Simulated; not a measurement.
# ReO6MgZr2, PBE +U: a self-consistent calculation at fixed positions

Program: an electronic-structure code (development build), plane waves with its own PAW datasets. The cell is a known structure type with other elements put in, then strained and with its atoms displaced. It was generated, and needn't be a real material.

## Input

Lengths are in Å, energies in eV and positions fractional. Keys for the starting density, mixing and convergence are left out.

```yaml
crystal:
  lattice:
    - [0.008908, 5.219453, -0.032179]
    - [5.124642, 0.008908, -0.025204]
    - [2.584698, 2.637064, -3.650384]
  atoms:
    - { symbol: Re, position: [0.013845, 0.98873, 0.986704], spin: 2.0 }
    - { symbol: O, position: [0.275635, 0.264438, 0.957786] }
    - { symbol: O, position: [0.239466, 0.726868, 0.030464] }
    - { symbol: O, position: [0.778096, 0.747095, 0.976982] }
    - { symbol: O, position: [0.742235, 0.258747, 0.000352] }
    - { symbol: Mg, position: [0.537518, 0.511507, 0.962957] }
    - { symbol: O, position: [0.210955, 0.220914, 0.536414] }
    - { symbol: O, position: [0.717357, 0.741393, 0.525196] }
    - { symbol: Zr, position: [0.754048, 0.274143, 0.494265] }
    - { symbol: Zr, position: [0.222305, 0.749138, 0.516118] }
kpoints:
  mp_grid: { grid: [4, 4, 5], shift: [0.5, 0.0, 0.5] }
magnetization:
  spin_polarized: true
scf:
  occupations: { method: fermi_dirac }
hamiltonian:
  pseudopotentials: { kind: paw }
  xc: pbe
  hubbard:
    sites: [{ species: Re, l: d, u_eff: 2.83 }]
    projectors: all-electron-ortho-atomic
basis:
  ecutwfc: 420
```

## Result

- Free energy: -24558.6565 eV per cell, -2455.8656 eV per atom (its zero depends on the PAW datasets)
- Energy extrapolated to zero smearing: -24558.5881 eV per cell
- Valence electrons: 85
- k-points at the start of the run: 40
- Spin: collinear
- Total spin moment of the cell: about 0.7 μB

Electrons near each atom are the smooth valence density's integral over a sphere (radii in Å: Re 1.40, O 0.95, Mg 1.40, Zr 1.40). The spheres may overlap, only waves up to 11 Å⁻¹ are summed, and the values aren't ionic charges. The spin moments are the program's own, from other spheres that don't overlap.

| Atom | Electrons | Spin moment, μB |
|---|---|---|
| Re 1 | 16.48 | 0.24 |
| O 2 | 5.86 | 0.02 |
| O 3 | 5.91 | 0.03 |
| O 4 | 5.97 | 0.02 |
| O 5 | 5.87 | 0.01 |
| Mg 6 | 12.91 | 0.00 |
| O 7 | 6.07 | 0.01 |
| O 8 | 5.92 | 0.01 |
| Zr 9 | 9.90 | -0.03 |
| Zr 10 | 9.90 | -0.03 |

Eigenvalues of the Hubbard occupation matrices (spin up; spin down):

- Re 1 5d: 0.39 0.41 0.63 0.68 0.80; 0.38 0.40 0.41 0.52 0.58

Long-wave Fourier components of the smooth valence density, as its integral over the cell times exp(-iG·r), in electrons:

| h k l | d, Å | Re | Im |
|---|---|---|---|
| 1 0 1 | 4.260 | 2.00 | -0.03 |
| 1 0 0 | 4.210 | 4.66 | 1.22 |
| 0 1 1 | 4.203 | 2.32 | 0.25 |
| 0 1 0 | 4.164 | 0.22 | 1.52 |
| 1 1 1 | 3.663 | 13.1 | 2.08 |
| 1 -1 0 | 3.650 | 13.0 | -5.34 |
| 0 0 1 | 3.621 | 12.9 | 6.05 |
| 2 0 1 | 2.610 | 15.0 | 1.92 |
| 1 1 2 | 2.596 | 15.4 | -0.57 |
| 1 -1 1 | 2.573 | 15.3 | 3.02 |
| 1 -1 -1 | 2.569 | 14.2 | -8.45 |
| 0 2 1 | 2.562 | 14.8 | -0.29 |
| 1 1 0 | 2.555 | 15.1 | -2.38 |
| 2 1 2 | 2.227 | -0.75 | 0.80 |

This state isn't known to be the ground state.
